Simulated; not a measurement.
# K2Zn2Sb2, PBE: a self-consistent calculation at fixed positions

Program: an electronic-structure code (development build), plane waves with its own PAW datasets. The cell is strained, with displaced atoms. It was generated, and needn't be a real material. It carries a charge of +1 e.

## Input

Lengths are in Å, energies in eV and positions fractional. Keys for the starting density, mixing and convergence are left out.

```yaml
crystal:
  lattice:
    - [4.576309, -0.02249, -0.133889]
    - [-2.307632, 3.999681, 0.214014]
    - [-0.309656, 0.392758, 10.499011]
  atoms:
    - { symbol: K, position: [0.988477, 0.002132, 0.000168], spin: 0.1667 }
    - { symbol: K, position: [0.008575, 0.010112, 0.495061], spin: 0.1667 }
    - { symbol: Zn, position: [0.334299, 0.650598, 0.749422], spin: 0.1667 }
    - { symbol: Zn, position: [0.645418, 0.310894, 0.244131], spin: 0.1667 }
    - { symbol: Sb, position: [0.326258, 0.653679, 0.249679], spin: 0.1667 }
    - { symbol: Sb, position: [0.679079, 0.32306, 0.75478], spin: 0.1667 }
kpoints:
  mp_grid: { grid: [5, 5, 2], shift: [0.5, 0.5, 0.0] }
magnetization:
  spin_polarized: true
scf:
  occupations: { method: fermi_dirac, width: 0.0256 }
hamiltonian:
  pseudopotentials: { kind: paw }
  xc: pbe
basis:
  ecutwfc: 420
total_charge: 1.0
```

## Result

- Free energy: -22690.2381 eV per cell, -3781.7064 eV per atom (its zero depends on the PAW datasets)
- Energy extrapolated to zero smearing: -22690.2349 eV per cell
- Valence electrons: 71
- k-points at the start of the run: 26
- Spin: collinear
- Total spin moment of the cell: about 0.7 μB

Electrons near each atom are the smooth valence density's integral over a sphere (radii in Å: K 1.40, Zn 1.40, Sb 1.40). The spheres may overlap, only waves up to 11 Å⁻¹ are summed, and the values aren't ionic charges. The spin moments are the program's own, from other spheres that don't overlap.

| Atom | Electrons | Spin moment, μB |
|---|---|---|
| K 1 | 7.82 | 0.01 |
| K 2 | 7.81 | 0.01 |
| Zn 3 | 11.12 | 0.01 |
| Zn 4 | 11.12 | 0.00 |
| Sb 5 | 13.10 | 0.09 |
| Sb 6 | 13.09 | 0.10 |

Long-wave Fourier components of the smooth valence density, as the integral over the cell of the density times exp(-iG·r), in electrons:

| h k l | d, Å | Re | Im |
|---|---|---|---|
| 0 0 1 | 10.464 | 0.85 | -0.27 |
| 0 0 2 | 5.232 | -31.4 | 0.27 |
| 0 1 0 | 3.980 | -7.75 | -2.40 |
| 1 -1 0 | 3.975 | -8.07 | 2.15 |
| 1 0 0 | 3.952 | -7.93 | -0.41 |
| 1 -1 -1 | 3.829 | -1.37 | 0.73 |
| 0 1 1 | 3.815 | 1.60 | -1.16 |
| 1 0 -1 | 3.714 | 2.90 | 0.20 |
| 1 0 1 | 3.681 | -3.52 | 2.41 |
| 0 1 -1 | 3.632 | -1.80 | 0.54 |
| 1 -1 1 | 3.612 | 0.30 | -0.89 |
| 0 0 3 | 3.488 | -1.83 | -0.56 |
| 1 -1 -2 | 3.307 | 29.4 | -1.25 |
| 0 1 2 | 3.287 | 29.0 | 1.65 |

This state isn't known to be the ground state.
